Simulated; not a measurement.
# S8Cu4Sm4, a composed functional: a self-consistent calculation at fixed positions

Program: an electronic-structure code (development build), plane waves with its own PAW datasets. The cell is a known structure type with other elements put in, at an estimated volume. It was generated, and needn't be a real material.

## Input

Lengths are in Å, energies in eV and positions fractional. Keys for the starting density, mixing and convergence are left out.

```yaml
crystal:
  lattice:
    - [6.511205, 0.0, 0.0]
    - [0.0, 7.211607, 0.0]
    - [-0.855722, 0.0, 6.855486]
  atoms:
    - { symbol: S, position: [0.0984, 0.38962, 0.2814] }
    - { symbol: S, position: [0.9016, 0.88962, 0.2186] }
    - { symbol: S, position: [0.9016, 0.61038, 0.7186] }
    - { symbol: S, position: [0.0984, 0.11038, 0.7814] }
    - { symbol: Cu, position: [0.0755, 0.6604, 0.0504] }
    - { symbol: Cu, position: [0.9245, 0.1604, 0.4496] }
    - { symbol: Cu, position: [0.9245, 0.3396, 0.9496] }
    - { symbol: Cu, position: [0.0755, 0.8396, 0.5504] }
    - { symbol: Sm, position: [0.30583, 0.04681, 0.19861] }
    - { symbol: Sm, position: [0.69417, 0.54681, 0.30139] }
    - { symbol: Sm, position: [0.69417, 0.95319, 0.80139] }
    - { symbol: Sm, position: [0.30583, 0.45319, 0.69861] }
    - { symbol: S, position: [0.5768, 0.27476, 0.9992] }
    - { symbol: S, position: [0.4232, 0.77476, 0.5008] }
    - { symbol: S, position: [0.4232, 0.72524, 0.0008] }
    - { symbol: S, position: [0.5768, 0.22524, 0.4992] }
kpoints:
  mp_grid: { grid: [3, 3, 3], shift: [0.0, 0.0, 0.0] }
magnetization:
  spin_polarized: false
scf:
  occupations: { method: fermi_dirac }
  lower_state_search: "off"
hamiltonian:
  pseudopotentials: { kind: paw }
  xc: { exchange: pbe, correlation: lyp }
basis:
  ecutwfc: 420
```

## Result

- Free energy: -66680.6718 eV per cell, -4167.5420 eV per atom (its zero depends on the PAW datasets)
- Energy extrapolated to zero smearing: -66679.7161 eV per cell
- Valence electrons: 188
- k-points at the start of the run: 10
- Spin: not polarised

Electrons near each atom are the smooth valence density's integral over a sphere (radii in Å: S 1.32, Cu 1.40, Sm 1.40). The spheres may overlap, only waves up to 11 Å⁻¹ are summed, and the values aren't ionic charges.

| Atom | Electrons |
|---|---|
| S 1 | 5.42 |
| S 2 | 5.42 |
| S 3 | 5.42 |
| S 4 | 5.42 |
| Cu 5 | 18.57 |
| Cu 6 | 18.57 |
| Cu 7 | 18.57 |
| Cu 8 | 18.57 |
| Sm 9 | 13.64 |
| Sm 10 | 13.64 |
| Sm 11 | 13.64 |
| Sm 12 | 13.64 |
| S 13 | 5.43 |
| S 14 | 5.43 |
| S 15 | 5.43 |
| S 16 | 5.43 |

Long-wave Fourier components of the smooth valence density, as its integral over the cell times exp(-iG·r), in electrons:

| h k l | d, Å | Re | Im |
|---|---|---|---|
| 1 0 0 | 6.461 | 43.0 | 0.00 |
| 0 1 1 | 4.969 | -19.7 | 0.00 |
| 0 1 -1 | 4.969 | -19.7 | 0.00 |
| 1 1 0 | 4.812 | 14.7 | 0.00 |
| 1 -1 0 | 4.812 | -14.7 | 0.00 |
| 1 1 -1 | 4.122 | -3.99 | 0.00 |
| 1 -1 -1 | 4.122 | -3.99 | 0.00 |
| 1 1 1 | 3.778 | -53.6 | 0.00 |
| 1 -1 1 | 3.778 | -53.6 | 0.00 |
| 0 2 0 | 3.606 | -4.20 | 0.00 |
| 0 0 2 | 3.428 | 19.5 | 0.00 |
| 2 0 0 | 3.231 | 17.7 | 0.00 |
| 1 0 -2 | 3.196 | 67.7 | 0.00 |
| 0 2 1 | 3.191 | -24.7 | 0.00 |

This state isn't known to be the ground state.
